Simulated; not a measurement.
# Cl3PbSi2H8C2, r2SCAN: a self-consistent calculation at fixed positions

Program: an electronic-structure code (development build), plane waves with its own PAW datasets. The cell is a crystal's, with a point defect. It was generated, and needn't be a real material.

## Input

Lengths are in Å, energies in eV and positions fractional. Keys for the starting density, mixing and convergence are left out.

```yaml
crystal:
  lattice:
    - [5.698412, 0.021178, 0.000616]
    - [-2.728489, 5.953874, 0.159971]
    - [-0.837342, -2.536951, 7.709227]
  atoms:
    - { symbol: Cl, position: [0.987822, 0.883533, 0.189426] }
    - { symbol: Pb, position: [0.035465, 0.145484, 0.843668] }
    - { symbol: Cl, position: [0.454355, 0.675972, 0.347249] }
    - { symbol: Cl, position: [0.562859, 0.346745, 0.659162] }
    - { symbol: Si, position: [0.773238, 0.61833, 0.306486] }
    - { symbol: Si, position: [0.209895, 0.37334, 0.685755] }
    - { symbol: H, position: [0.958955, 0.716442, 0.474362] }
    - { symbol: H, position: [0.040114, 0.274905, 0.539985] }
    - { symbol: C, position: [0.675592, 0.308113, 0.181573] }
    - { symbol: C, position: [0.313965, 0.701148, 0.821182] }
    - { symbol: H, position: [0.540285, 0.229641, 0.08117] }
    - { symbol: H, position: [0.466606, 0.766733, 0.939372] }
    - { symbol: H, position: [0.561501, 0.200238, 0.263155] }
    - { symbol: H, position: [0.452244, 0.829217, 0.737629] }
    - { symbol: H, position: [0.832562, 0.288083, 0.155764] }
    - { symbol: H, position: [0.166175, 0.707722, 0.808288] }
kpoints:
  mp_grid: { grid: [4, 3, 3], shift: [0.5, 0.5, 0.5] }
magnetization:
  spin_polarized: false
scf:
  occupations: { method: fermi_dirac }
  lower_state_search: "off"
hamiltonian:
  pseudopotentials: { kind: paw }
  xc: r2scan
total_charge: 2
basis:
  ecutwfc: 500
```

## Result

- Free energy: -17083.8422 eV per cell, -1067.7401 eV per atom (its zero depends on the PAW datasets)
- Energy extrapolated to zero smearing: -17083.7828 eV per cell
- Valence electrons: 57
- k-points at the start of the run: 18
- Spin: not polarised

Electrons near each atom are the smooth valence density's integral over a sphere (radii in Å: Cl 1.28, Pb 1.40, Si 1.40, H 0.66, C 1.06). The spheres may overlap, only waves up to 11 Å⁻¹ are summed, and the values aren't ionic charges.

| Atom | Electrons |
|---|---|
| Cl 1 | 6.17 |
| Pb 2 | 11.87 |
| Cl 3 | 6.25 |
| Cl 4 | 6.17 |
| Si 5 | 4.03 |
| Si 6 | 4.25 |
| H 7 | 0.73 |
| H 8 | 0.81 |
| C 9 | 4.71 |
| C 10 | 4.46 |
| H 11 | 1.07 |
| H 12 | 0.83 |
| H 13 | 0.80 |
| H 14 | 0.67 |
| H 15 | 0.99 |
| H 16 | 1.23 |

Long-wave Fourier components of the smooth valence density, as its integral over the cell times exp(-iG·r), in electrons:

| h k l | d, Å | Re | Im |
|---|---|---|---|
| 0 0 1 | 7.775 | 3.37 | 4.13 |
| 0 1 0 | 5.716 | -0.77 | -4.49 |
| 0 1 -1 | 5.403 | -3.66 | -4.84 |
| 1 -1 0 | 5.090 | 9.26 | 3.19 |
| 1 0 0 | 5.065 | 2.83 | -1.27 |
| 1 0 -1 | 4.742 | -1.81 | -5.12 |
| 1 -1 1 | 4.332 | -8.07 | 4.43 |
| 1 -1 -1 | 4.189 | 9.10 | -0.47 |
| 0 1 1 | 4.081 | 17.6 | -2.08 |
| 0 0 2 | 3.887 | -16.6 | 4.94 |
| 1 0 1 | 3.876 | 17.2 | 2.78 |
| 0 1 -2 | 3.753 | 6.73 | -2.32 |
| 1 0 -2 | 3.470 | -8.08 | -3.94 |
| 1 1 -1 | 3.276 | -1.13 | -2.81 |

This state isn't known to be the ground state.
